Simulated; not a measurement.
# LiRbN2, a composed functional: a self-consistent calculation at fixed positions

Program: an electronic-structure code (development build), plane waves with its own PAW datasets. The cell is a known structure type with other elements put in, at an estimated volume. It was generated, and needn't be a real material.

## Input

Lengths are in Å, energies in eV and positions fractional. Keys for the starting density, mixing and convergence are left out.

```yaml
crystal:
  lattice:
    - [1.66815, 2.889319, 0.0]
    - [-1.66815, 2.889319, 0.0]
    - [0.0, -1.926208, 5.645688]
  atoms:
    - { symbol: Li, position: [0.0, 0.0, 0.0] }
    - { symbol: Rb, position: [0.5, 0.5, 0.5] }
    - { symbol: "N", position: [0.2375, 0.2375, 0.7125] }
    - { symbol: "N", position: [0.7625, 0.7625, 0.2875] }
kpoints:
  mp_grid: { grid: [6, 6, 3], shift: [0.5, 0.5, 0.0] }
magnetization:
  spin_polarized: false
scf:
  occupations: { method: fermi_dirac }
  lower_state_search: "off"
hamiltonian:
  pseudopotentials: { kind: paw }
  xc:
    exchange: { pbe: { weight: 1.0, kappa: 1.019, mu: 0.2302 } }
    correlation: lyp
basis:
  ecutwfc: 420
```

## Result

- Free energy: -4243.7372 eV per cell, -1060.9343 eV per atom (its zero depends on the PAW datasets)
- Energy extrapolated to zero smearing: -4243.6690 eV per cell
- Valence electrons: 22
- k-points at the start of the run: 33
- Spin: not polarised

Electrons near each atom are the smooth valence density's integral over a sphere (radii in Å: Li 1.40, Rb 1.40, N 1.02). The spheres may overlap, only waves up to 11 Å⁻¹ are summed, and the values aren't ionic charges.

| Atom | Electrons |
|---|---|
| Li 1 | 2.51 |
| Rb 2 | 7.99 |
| N 3 | 4.54 |
| N 4 | 4.54 |

Long-wave Fourier components of the smooth valence density, as its integral over the cell times exp(-iG·r), in electrons:

| h k l | d, Å | Re | Im |
|---|---|---|---|
| 0 0 1 | 5.646 | -6.65 | 0.00 |
| 0 1 0 | 2.848 | -1.56 | 0.00 |
| 1 0 0 | 2.848 | -1.56 | 0.00 |
| 1 1 -1 | 2.848 | -1.55 | 0.00 |
| 0 0 2 | 2.823 | -0.10 | 0.00 |
| 0 1 -1 | 2.735 | -0.80 | 0.00 |
| 1 1 0 | 2.735 | -0.81 | 0.00 |
| 1 0 -1 | 2.735 | -0.80 | 0.00 |
| 0 1 1 | 2.387 | 9.52 | 0.00 |
| 1 1 -2 | 2.387 | 9.52 | 0.00 |
| 1 0 1 | 2.387 | 9.52 | 0.00 |
| 0 1 -2 | 2.198 | 1.03 | 0.00 |
| 1 1 1 | 2.198 | 1.03 | 0.00 |
| 1 0 -2 | 2.198 | 1.03 | 0.00 |

This state isn't known to be the ground state.
